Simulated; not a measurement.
# NiI2, LDA +U: a self-consistent calculation at fixed positions

Program: an electronic-structure code (development build), plane waves with its own PAW datasets. The cell is a known structure type with other elements put in, then strained and with its atoms displaced. It was generated, and needn't be a real material.

## Input

Lengths are in Å, energies in eV and positions fractional. Keys for the starting density, mixing and convergence are left out.

```yaml
crystal:
  lattice:
    - [4.303246, -0.051933, 0.073557]
    - [-2.196599, 3.680413, -0.110309]
    - [-2.045831, 1.104697, 6.700335]
  atoms:
    - { symbol: Ni, position: [0.052793, 0.964515, 0.983093] }
    - { symbol: I, position: [0.353471, 0.756592, 0.797174] }
    - { symbol: I, position: [0.782262, 0.20991, 0.208148] }
kpoints:
  mp_grid: { grid: [5, 5, 3], shift: [0.0, 0.5, 0.0] }
magnetization:
  spin_polarized: false
scf:
  occupations: { method: gaussian, width: 0.1634 }
  lower_state_search: "off"
hamiltonian:
  pseudopotentials: { kind: paw }
  xc: lda
  hubbard:
    projectors: all-electron-ortho-atomic
    sites: [{ species: I, l: p, u_eff: 5.86 }]
basis:
  ecutwfc: 420
```

## Result

- Free energy: -20480.6847 eV per cell, -6826.8949 eV per atom (its zero depends on the PAW datasets)
- Energy extrapolated to zero smearing: -20480.6258 eV per cell
- Valence electrons: 52
- k-points at the start of the run: 38
- Spin: not polarised

Electrons near each atom are the smooth valence density's integral over a sphere (radii in Å: Ni 1.38, I 1.40). The spheres may overlap, only waves up to 11 Å⁻¹ are summed, and the values aren't ionic charges.

| Atom | Electrons |
|---|---|
| Ni 1 | 17.05 |
| I 2 | 15.13 |
| I 3 | 15.07 |

Eigenvalues of the Hubbard occupation matrices (for one spin):

- I 2 5p: 0.83 0.88 0.96
- I 3 5p: 0.88 0.88 0.94

Long-wave Fourier components of the smooth valence density, as its integral over the cell times exp(-iG·r), in electrons:

| h k l | d, Å | Re | Im |
|---|---|---|---|
| 0 0 1 | 6.755 | 24.9 | 1.61 |
| 1 -1 -1 | 3.649 | 7.39 | -6.62 |
| 0 1 0 | 3.619 | 17.6 | 3.57 |
| 1 0 0 | 3.615 | 9.02 | -2.59 |
| 1 -1 0 | 3.571 | -7.61 | 4.08 |
| 1 0 -1 | 3.439 | -7.73 | 2.91 |
| 0 1 1 | 3.392 | -6.81 | 2.81 |
| 0 0 2 | 3.377 | -4.87 | 3.63 |
| 0 1 -1 | 3.020 | 33.4 | 4.01 |
| 1 0 1 | 2.984 | 29.0 | -10.5 |
| 1 -1 -2 | 2.941 | 25.1 | -17.7 |
| 1 -1 1 | 2.822 | 6.05 | -2.17 |
| 1 0 -2 | 2.708 | 5.32 | -4.30 |
| 0 1 2 | 2.660 | -0.30 | 4.54 |

This state isn't known to be the ground state.
